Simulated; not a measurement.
# Tm4Hg2, PBE: a self-consistent calculation at fixed positions

Program: an electronic-structure code (development build), plane waves with its own PAW datasets. The cell is a known structure type with other elements put in, then strained and with its atoms displaced. It was generated, and needn't be a real material.

## Input

Lengths are in Å, energies in eV and positions fractional. Keys for the starting density, mixing and convergence are left out.

```yaml
crystal:
  lattice:
    - [1.870448, 3.298729, -0.013054]
    - [-1.948096, 3.34356, -0.058705]
    - [0.143895, -0.130591, 11.738587]
  atoms:
    - { symbol: Tm, position: [0.361127, 0.327457, 0.000379] }
    - { symbol: Tm, position: [0.677449, 0.631402, 0.50652] }
    - { symbol: Hg, position: [0.271157, 0.386993, 0.382848] }
    - { symbol: Hg, position: [0.705692, 0.645935, 0.876928] }
    - { symbol: Tm, position: [0.018945, 0.013367, 0.272674] }
    - { symbol: Tm, position: [0.950167, 0.038921, 0.752587] }
kpoints:
  mp_grid: { grid: [6, 5, 2], shift: [0.0, 0.5, 0.5] }
magnetization:
  spin_polarized: false
scf:
  occupations: { method: fermi_dirac }
  lower_state_search: "off"
hamiltonian:
  pseudopotentials: { kind: paw }
  xc: pbe
basis:
  ecutwfc: 420
```

## Result

- Free energy: -79267.2129 eV per cell, -13211.2021 eV per atom (its zero depends on the PAW datasets)
- Energy extrapolated to zero smearing: -79266.5611 eV per cell
- Valence electrons: 132
- k-points at the start of the run: 30
- Spin: not polarised

Electrons near each atom are the smooth valence density's integral over a sphere (radii in Å: Tm 1.40, Hg 1.40). The spheres may overlap, only waves up to 11 Å⁻¹ are summed, and the values aren't ionic charges.

| Atom | Electrons |
|---|---|
| Tm 1 | 21.15 |
| Tm 2 | 21.26 |
| Hg 3 | 19.35 |
| Hg 4 | 19.22 |
| Tm 5 | 21.30 |
| Tm 6 | 21.20 |

Long-wave Fourier components of the smooth valence density, as its integral over the cell times exp(-iG·r), in electrons:

| h k l | d, Å | Re | Im |
|---|---|---|---|
| 0 0 1 | 11.734 | -3.28 | 1.61 |
| 0 0 2 | 5.867 | 2.91 | 39.6 |
| 0 0 3 | 3.911 | 5.43 | -0.58 |
| 0 1 0 | 3.343 | -4.88 | -6.01 |
| 1 1 0 | 3.320 | 5.21 | -1.88 |
| 1 0 0 | 3.277 | 8.86 | 4.93 |
| 0 1 -1 | 3.242 | 14.1 | -13.0 |
| 1 1 -1 | 3.213 | -13.6 | 15.6 |
| 0 1 1 | 3.188 | -7.81 | -12.1 |
| 1 1 1 | 3.177 | 8.33 | 14.7 |
| 1 0 1 | 3.164 | -31.5 | -10.3 |
| 1 0 -1 | 3.148 | 18.2 | -5.99 |
| 0 1 -2 | 2.945 | -48.7 | 13.0 |
| 0 0 4 | 2.933 | 35.6 | -9.12 |

This state isn't known to be the ground state.
